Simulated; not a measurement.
# H2Br2, PBE: a self-consistent calculation at fixed positions

Program: an electronic-structure code (development build), plane waves with its own PAW datasets. The cell is a slab in vacuum. It was generated, and needn't be a real material.

## Input

Lengths are in Å, energies in eV and positions fractional. Keys for the starting density, mixing and convergence are left out.

```yaml
crystal:
  lattice:
    - [3.928686, 0.0, 0.0]
    - [1.913692, -3.43894, 0.0]
    - [0.0, 0.0, 21.99576579]
  atoms:
    - { symbol: H, position: [0.071891, 0.029765, 0.38643801] }
    - { symbol: H, position: [0.371117, 0.469602, 0.53200607] }
    - { symbol: Br, position: [0.752732, 0.774412, 0.46315605] }
    - { symbol: Br, position: [0.085825, 0.080727, 0.61356199] }
kpoints:
  mp_grid: { grid: [5, 5, 1], shift: [0.5, 0.0, 0.0] }
magnetization:
  spin_polarized: false
scf:
  occupations: { method: fermi_dirac }
  lower_state_search: "off"
hamiltonian:
  pseudopotentials: { kind: paw }
  xc: pbe
efield:
  axis: 3
  dipole_correction: true
basis:
  ecutwfc: 420
```

## Result

- Free energy: -5592.9509 eV per cell, -1398.2377 eV per atom (its zero depends on the PAW datasets)
- Energy extrapolated to zero smearing: -5592.8863 eV per cell
- Valence electrons: 16
- k-points at the start of the run: 13
- Spin: not polarised

Electrons near each atom are the smooth valence density's integral over a sphere (radii in Å: H 0.66, Br 1.40). The spheres may overlap, only waves up to 11 Å⁻¹ are summed, and the values aren't ionic charges.

| Atom | Electrons |
|---|---|
| H 1 | 0.38 |
| H 2 | 0.34 |
| Br 3 | 5.75 |
| Br 4 | 5.74 |

Long-wave Fourier components of the smooth valence density, as its integral over the cell times exp(-iG·r), in electrons:

| h k l | d, Å | Re | Im |
|---|---|---|---|
| 0 0 1 | 21.996 | -13.6 | 2.50 |
| 0 0 2 | 10.998 | 7.79 | -3.00 |
| 0 0 3 | 7.332 | -1.62 | 0.94 |
| 0 0 4 | 5.499 | -2.16 | 2.45 |
| 0 0 5 | 4.399 | 2.68 | -5.22 |
| 0 0 6 | 3.666 | -1.08 | 6.02 |
| 0 1 0 | 3.439 | 3.61 | 1.51 |
| 1 0 0 | 3.433 | 3.19 | 1.01 |
| 0 1 1 | 3.398 | -0.88 | -0.44 |
| 0 1 -1 | 3.398 | -4.50 | -3.20 |
| 1 0 1 | 3.392 | -0.46 | 0.09 |
| 1 0 -1 | 3.392 | -4.17 | -2.87 |
| 1 1 0 | 3.390 | -0.88 | -2.23 |
| 1 1 1 | 3.350 | 3.01 | 3.05 |

This state isn't known to be the ground state.
